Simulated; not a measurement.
# C3H5Cl, r2SCAN: a self-consistent calculation at fixed positions

Program: an electronic-structure code (development build), plane waves with its own PAW datasets. The system is an isolated atom, molecule or cluster in a periodic box.

## Input

Lengths are in Å, energies in eV and positions fractional. Keys for the starting density, mixing and convergence are left out.

```yaml
crystal:
  lattice:
    - [11.443166, 0.0, 0.0]
    - [0.0, 12.479268, 0.0]
    - [0.0, 0.0, 11.725112]
  atoms:
    - { symbol: C, position: [0.458407389, 0.493854692, 0.495361312] }
    - { symbol: C, position: [0.465863332, 0.583482397, 0.417802246] }
    - { symbol: C, position: [0.556226788, 0.449956899, 0.548280652] }
    - { symbol: H, position: [0.368993515, 0.458251282, 0.517624534] }
    - { symbol: H, position: [0.531593277, 0.574242214, 0.360120569] }
    - { symbol: H, position: [0.483692419, 0.661642487, 0.468948993] }
    - { symbol: H, position: [0.381829437, 0.596622087, 0.36552347] }
    - { symbol: Cl, position: [0.545175161, 0.338357513, 0.639879431] }
    - { symbol: H, position: [0.631006485, 0.479613857, 0.529119454] }
kpoints:
  mp_grid: { grid: [1, 1, 1], shift: [0.0, 0.0, 0.0] }
magnetization:
  spin_polarized: false
scf:
  occupations: { method: fermi_dirac }
  lower_state_search: "off"
hamiltonian:
  pseudopotentials: { kind: paw }
  xc: r2scan
basis:
  ecutwfc: 500
```

## Result

- Free energy: -1918.1068 eV per cell, -213.1230 eV per atom (its zero depends on the PAW datasets)
- Energy extrapolated to zero smearing: -1918.1068 eV per cell
- Valence electrons: 24
- k-points at the start of the run: 1
- Spin: not polarised

Electrons near each atom are the smooth valence density's integral over a sphere (radii in Å: C 1.06, H 0.66, Cl 1.28). The spheres may overlap, only waves up to 11 Å⁻¹ are summed, and the values aren't ionic charges.

| Atom | Electrons |
|---|---|
| C 1 | 4.54 |
| C 2 | 4.69 |
| C 3 | 4.51 |
| H 4 | 0.81 |
| H 5 | 0.98 |
| H 6 | 0.79 |
| H 7 | 0.81 |
| Cl 8 | 6.34 |
| H 9 | 1.06 |

Long-wave Fourier components of the smooth valence density, as its integral over the cell times exp(-iG·r), in electrons:

| h k l | d, Å | Re | Im |
|---|---|---|---|
| 0 1 0 | 12.479 | -18.5 | -3.80 |
| 0 0 1 | 11.725 | -19.2 | 3.00 |
| 1 0 0 | 11.443 | -21.5 | 0.83 |
| 0 1 1 | 8.545 | 21.8 | 1.13 |
| 0 1 -1 | 8.545 | 8.96 | 3.09 |
| 1 1 0 | 8.434 | 19.0 | 3.22 |
| 1 -1 0 | 8.434 | 13.9 | -3.46 |
| 1 0 1 | 8.189 | 14.6 | -2.99 |
| 1 0 -1 | 8.189 | 19.8 | 2.38 |
| 1 1 1 | 6.847 | -19.6 | -0.21 |
| 1 1 -1 | 6.847 | -11.4 | -3.58 |
| 1 -1 1 | 6.847 | -4.38 | 1.70 |
| 1 -1 -1 | 6.847 | -19.4 | 1.71 |
| 0 2 0 | 6.240 | 7.45 | 2.98 |

This state isn't known to be the ground state.
